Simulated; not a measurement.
# Ge2C8Cd2W4, r2SCAN: a self-consistent calculation at fixed positions

Program: an electronic-structure code (development build), plane waves with its own PAW datasets. The cell is a known structure type with other elements put in, at an estimated volume. It was generated, and needn't be a real material.

## Input

Lengths are in Å, energies in eV and positions fractional. Keys for the starting density, mixing and convergence are left out.

```yaml
crystal:
  lattice:
    - [6.7816481, 0.0, 0.0]
    - [0.0, 5.58668902, 0.0]
    - [0.0, 0.0, 5.23943607]
  atoms:
    - { symbol: Ge, position: [0.5, 0.187, 0.001] }
    - { symbol: Ge, position: [0.0, 0.813, 0.501] }
    - { symbol: C, position: [0.5, 0.194, 0.38] }
    - { symbol: C, position: [0.0, 0.806, 0.88] }
    - { symbol: C, position: [0.286, 0.34, 0.893] }
    - { symbol: C, position: [0.214, 0.66, 0.393] }
    - { symbol: C, position: [0.714, 0.34, 0.893] }
    - { symbol: C, position: [0.786, 0.66, 0.393] }
    - { symbol: Cd, position: [0.0, 0.179, 0.0] }
    - { symbol: Cd, position: [0.5, 0.821, 0.5] }
    - { symbol: W, position: [0.259, 0.333, 0.51] }
    - { symbol: W, position: [0.241, 0.667, 0.01] }
    - { symbol: W, position: [0.741, 0.333, 0.51] }
    - { symbol: W, position: [0.759, 0.667, 0.01] }
    - { symbol: C, position: [0.0, 0.16, 0.441] }
    - { symbol: C, position: [0.5, 0.84, 0.941] }
kpoints:
  mp_grid: { grid: [3, 3, 4], shift: [0.0, 0.0, 0.0] }
magnetization:
  spin_polarized: false
scf:
  occupations: { method: fermi_dirac }
  lower_state_search: "off"
hamiltonian:
  pseudopotentials: { kind: paw }
  xc: r2scan
basis:
  ecutwfc: 500
```

## Result

- Free energy: -68730.7655 eV per cell, -4295.6728 eV per atom (its zero depends on the PAW datasets)
- Energy extrapolated to zero smearing: -68730.6528 eV per cell
- Valence electrons: 156
- k-points at the start of the run: 12
- Spin: not polarised

Electrons near each atom are the smooth valence density's integral over a sphere (radii in Å: Ge 1.40, C 1.06, Cd 1.40, W 1.40). The spheres may overlap, only waves up to 11 Å⁻¹ are summed, and the values aren't ionic charges.

| Atom | Electrons |
|---|---|
| Ge 1 | 14.30 |
| Ge 2 | 14.30 |
| C 3 | 4.27 |
| C 4 | 4.27 |
| C 5 | 4.34 |
| C 6 | 4.34 |
| C 7 | 4.34 |
| C 8 | 4.34 |
| Cd 9 | 19.07 |
| Cd 10 | 19.07 |
| W 11 | 13.11 |
| W 12 | 13.11 |
| W 13 | 13.11 |
| W 14 | 13.11 |
| C 15 | 4.05 |
| C 16 | 4.05 |

Long-wave Fourier components of the smooth valence density, as its integral over the cell times exp(-iG·r), in electrons:

| h k l | d, Å | Re | Im |
|---|---|---|---|
| 0 1 0 | 5.587 | 0.60 | 0.00 |
| 1 1 0 | 4.312 | 0.00 | -3.35 |
| 1 -1 0 | 4.312 | 0.00 | 3.35 |
| 1 0 1 | 4.146 | 8.26 | 0.25 |
| 1 0 -1 | 4.146 | 8.26 | -0.25 |
| 0 1 1 | 3.822 | 2.54 | -15.1 |
| 0 1 -1 | 3.822 | -2.54 | -15.1 |
| 2 0 0 | 3.391 | 17.8 | 0.00 |
| 1 1 1 | 3.329 | 3.31 | 1.20 |
| 1 1 -1 | 3.329 | 3.31 | -1.20 |
| 1 -1 1 | 3.329 | 3.31 | 1.20 |
| 1 -1 -1 | 3.329 | 3.31 | -1.20 |
| 2 1 0 | 2.899 | 41.5 | 0.00 |
| 2 -1 0 | 2.899 | 41.5 | 0.00 |

This state isn't known to be the ground state.
